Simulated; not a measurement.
# Nb3Mn3Ge3, LDA +U: a self-consistent calculation at fixed positions

Program: an electronic-structure code (development build), plane waves with its own PAW datasets. The cell is strained, with displaced atoms. It was generated, and needn't be a real material.

## Input

Lengths are in Å, energies in eV and positions fractional. Keys for the starting density, mixing and convergence are left out.

```yaml
crystal:
  lattice:
    - [6.584731, -0.027532, 0.021152]
    - [-3.316209, 5.691655, -0.074699]
    - [0.011743, -0.041108, 3.676774]
  atoms:
    - { symbol: Nb, position: [0.589919, 0.006497, 0.447114] }
    - { symbol: Nb, position: [0.434916, 0.415077, 0.503271] }
    - { symbol: Nb, position: [0.010677, 0.593025, 0.515063] }
    - { symbol: Mn, position: [0.243707, 0.984094, 0.967667] }
    - { symbol: Mn, position: [0.740549, 0.719715, 0.018443] }
    - { symbol: Mn, position: [0.983451, 0.249493, 0.019252] }
    - { symbol: Ge, position: [0.335081, 0.662951, 0.008534] }
    - { symbol: Ge, position: [0.674829, 0.346115, 0.969526] }
    - { symbol: Ge, position: [0.992226, 0.988829, 0.488951] }
kpoints:
  mp_grid: { grid: [3, 3, 5], shift: [0.0, 0.5, 0.0] }
magnetization:
  spin_polarized: false
scf:
  occupations: { method: fermi_dirac }
  lower_state_search: "off"
hamiltonian:
  pseudopotentials: { kind: paw }
  xc: lda
  hubbard:
    projectors: all-electron-ortho-atomic
    sites: [{ species: Mn, l: d, u_eff: 2.67 }]
basis:
  ecutwfc: 420
```

## Result

- Free energy: -37491.3891 eV per cell, -4165.7099 eV per atom (its zero depends on the PAW datasets)
- Energy extrapolated to zero smearing: -37491.2576 eV per cell
- Valence electrons: 126
- k-points at the start of the run: 23
- Spin: not polarised

Electrons near each atom are the smooth valence density's integral over a sphere (radii in Å: Nb 1.40, Mn 1.40, Ge 1.40). The spheres may overlap, only waves up to 11 Å⁻¹ are summed, and the values aren't ionic charges.

| Atom | Electrons |
|---|---|
| Nb 1 | 11.29 |
| Nb 2 | 11.31 |
| Nb 3 | 11.37 |
| Mn 4 | 14.74 |
| Mn 5 | 14.96 |
| Mn 6 | 14.74 |
| Ge 7 | 13.53 |
| Ge 8 | 13.71 |
| Ge 9 | 13.46 |

Eigenvalues of the Hubbard occupation matrices (for one spin):

- Mn 4 3d: 0.41 0.46 0.70 0.72 0.73
- Mn 5 3d: 0.45 0.54 0.64 0.70 0.72
- Mn 6 3d: 0.36 0.50 0.69 0.72 0.74

Long-wave Fourier components of the smooth valence density, as its integral over the cell times exp(-iG·r), in electrons:

| h k l | d, Å | Re | Im |
|---|---|---|---|
| 1 -1 0 | 5.716 | 3.94 | -3.32 |
| 0 1 0 | 5.677 | 2.34 | 2.39 |
| 1 0 0 | 5.676 | 5.39 | 3.14 |
| 0 0 1 | 3.676 | 21.1 | -1.44 |
| 1 -2 0 | 3.293 | 5.08 | -8.21 |
| 2 -1 0 | 3.292 | 7.67 | 9.76 |
| 1 1 0 | 3.269 | 14.8 | -9.89 |
| 0 1 -1 | 3.118 | -8.24 | 2.71 |
| 1 -1 1 | 3.116 | 1.53 | -0.88 |
| 1 0 -1 | 3.094 | -6.71 | 0.54 |
| 1 0 1 | 3.077 | -1.17 | 0.70 |
| 1 -1 -1 | 3.069 | -12.3 | 1.13 |
| 0 1 1 | 3.054 | -5.46 | -1.47 |
| 2 -2 0 | 2.858 | 1.39 | -5.46 |

This state isn't known to be the ground state.
